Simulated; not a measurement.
# Sn11O24, PBE +U: a self-consistent calculation at fixed positions

Program: an electronic-structure code (development build), plane waves with its own PAW datasets. The cell is a crystal's, with a point defect. It was generated, and needn't be a real material.

## Input

Lengths are in Å, energies in eV and positions fractional. Keys for the starting density, mixing and convergence are left out.

```yaml
crystal:
  lattice:
    - [4.8059728, 4.8059728, 0.0]
    - [-4.8059728, 4.8059728, 0.0]
    - [0.0, 0.0, 9.51582614]
  atoms:
    - { symbol: Sn, position: [0.0, 0.0, 0.333333333] }
    - { symbol: Sn, position: [0.0, 0.0, 0.666666667] }
    - { symbol: Sn, position: [0.5, 0.5, 0.0] }
    - { symbol: Sn, position: [0.5, 0.5, 0.333333333] }
    - { symbol: Sn, position: [0.5, 0.5, 0.666666667] }
    - { symbol: Sn, position: [0.5, 0.0, 0.166666667] }
    - { symbol: Sn, position: [0.5, 0.0, 0.5] }
    - { symbol: Sn, position: [0.5, 0.0, 0.833333333] }
    - { symbol: Sn, position: [0.0, 0.5, 0.166666667] }
    - { symbol: Sn, position: [0.0, 0.5, 0.5] }
    - { symbol: Sn, position: [0.0, 0.5, 0.833333333] }
    - { symbol: O, position: [0.304, 0.0, 0.0] }
    - { symbol: O, position: [0.304, 0.0, 0.333333333] }
    - { symbol: O, position: [0.304, 0.0, 0.666666667] }
    - { symbol: O, position: [0.804, 0.5, 0.0] }
    - { symbol: O, position: [0.804, 0.5, 0.333333333] }
    - { symbol: O, position: [0.804, 0.5, 0.666666667] }
    - { symbol: O, position: [0.696, 0.0, 0.0] }
    - { symbol: O, position: [0.696, 0.0, 0.333333333] }
    - { symbol: O, position: [0.696, 0.0, 0.666666667] }
    - { symbol: O, position: [0.196, 0.5, 0.0] }
    - { symbol: O, position: [0.196, 0.5, 0.333333333] }
    - { symbol: O, position: [0.196, 0.5, 0.666666667] }
    - { symbol: O, position: [0.5, 0.696, 0.166666667] }
    - { symbol: O, position: [0.5, 0.696, 0.5] }
    - { symbol: O, position: [0.5, 0.696, 0.833333333] }
    - { symbol: O, position: [0.0, 0.196, 0.166666667] }
    - { symbol: O, position: [0.0, 0.196, 0.5] }
    - { symbol: O, position: [0.0, 0.196, 0.833333333], spin: 1.0 }
    - { symbol: O, position: [0.5, 0.304, 0.166666667] }
    - { symbol: O, position: [0.5, 0.304, 0.5] }
    - { symbol: O, position: [0.5, 0.304, 0.833333333] }
    - { symbol: O, position: [0.0, 0.804, 0.166666667], spin: 1.0 }
    - { symbol: O, position: [0.0, 0.804, 0.5] }
    - { symbol: O, position: [0.0, 0.804, 0.833333333], spin: 1.0 }
kpoints:
  mp_grid: { grid: [3, 3, 2], shift: [0.5, 0.5, 0.5] }
magnetization:
  spin_polarized: true
scf:
  occupations: { method: fermi_dirac }
hamiltonian:
  pseudopotentials: { kind: paw }
  xc: pbe
  hubbard:
    projectors: all-electron-ortho-atomic
    sites: [{ species: O, l: p, u_eff: 7.26 }]
basis:
  ecutwfc: 420
total_charge: -1
```

## Result

- Free energy: -79801.1717 eV per cell, -2280.0335 eV per atom (its zero depends on the PAW datasets)
- Energy extrapolated to zero smearing: -79801.1717 eV per cell
- Valence electrons: 299
- k-points at the start of the run: 6
- Spin: collinear

Electrons near each atom are the smooth valence density's integral over a sphere (radii in Å: Sn 1.40, O 0.95). The spheres may overlap, only waves up to 11 Å⁻¹ are summed, and the values aren't ionic charges. The spin moments are the program's own, from other spheres that don't overlap.

| Atom | Electrons | Spin moment, μB |
|---|---|---|
| Sn 1 | 12.56 | 0.00 |
| Sn 2 | 12.56 | 0.00 |
| Sn 3 | 12.55 | 0.00 |
| Sn 4 | 12.57 | 0.00 |
| Sn 5 | 12.57 | 0.00 |
| Sn 6 | 12.58 | 0.02 |
| Sn 7 | 12.57 | 0.00 |
| Sn 8 | 12.58 | 0.02 |
| Sn 9 | 12.58 | 0.00 |
| Sn 10 | 12.56 | 0.00 |
| Sn 11 | 12.58 | 0.00 |
| O 12 | 5.59 | -0.54 |
| O 13 | 5.86 | 0.01 |
| O 14 | 5.86 | 0.01 |
| O 15 | 5.85 | 0.00 |
| O 16 | 5.86 | 0.00 |
| O 17 | 5.86 | 0.00 |
| O 18 | 5.59 | -0.54 |
| O 19 | 5.86 | 0.01 |
| O 20 | 5.86 | 0.01 |
| O 21 | 5.85 | 0.00 |
| O 22 | 5.86 | 0.00 |
| O 23 | 5.86 | 0.00 |
| O 24 | 5.86 | 0.02 |
| O 25 | 5.86 | 0.00 |
| O 26 | 5.86 | 0.01 |
| O 27 | 5.73 | -0.01 |
| O 28 | 5.86 | 0.00 |
| O 29 | 5.50 | 0.83 |
| O 30 | 5.86 | 0.01 |
| O 31 | 5.86 | 0.00 |
| O 32 | 5.86 | 0.02 |
| O 33 | 5.50 | 0.83 |
| O 34 | 5.86 | 0.00 |
| O 35 | 5.73 | -0.01 |

Long-wave Fourier components of the smooth valence density, as its integral over the cell times exp(-iG·r), in electrons:

| h k l | d, Å | Re | Im |
|---|---|---|---|
| 0 0 1 | 9.516 | -12.8 | 0.00 |
| 0 1 0 | 6.797 | -12.0 | 0.00 |
| 1 0 0 | 6.797 | -11.9 | 0.00 |
| 0 1 1 | 5.531 | -11.9 | 0.00 |
| 0 1 -1 | 5.531 | -10.6 | 0.00 |
| 1 0 1 | 5.531 | -11.2 | 0.00 |
| 1 0 -1 | 5.531 | -11.2 | 0.00 |
| 1 1 0 | 4.806 | -10.6 | 0.00 |
| 1 -1 0 | 4.806 | -10.6 | 0.00 |
| 0 0 2 | 4.758 | -10.3 | 0.00 |
| 1 1 1 | 4.290 | -10.6 | 0.00 |
| 1 1 -1 | 4.290 | -9.41 | 0.00 |
| 1 -1 1 | 4.290 | -9.41 | 0.00 |
| 1 -1 -1 | 4.290 | -10.6 | 0.00 |

This state isn't known to be the ground state.
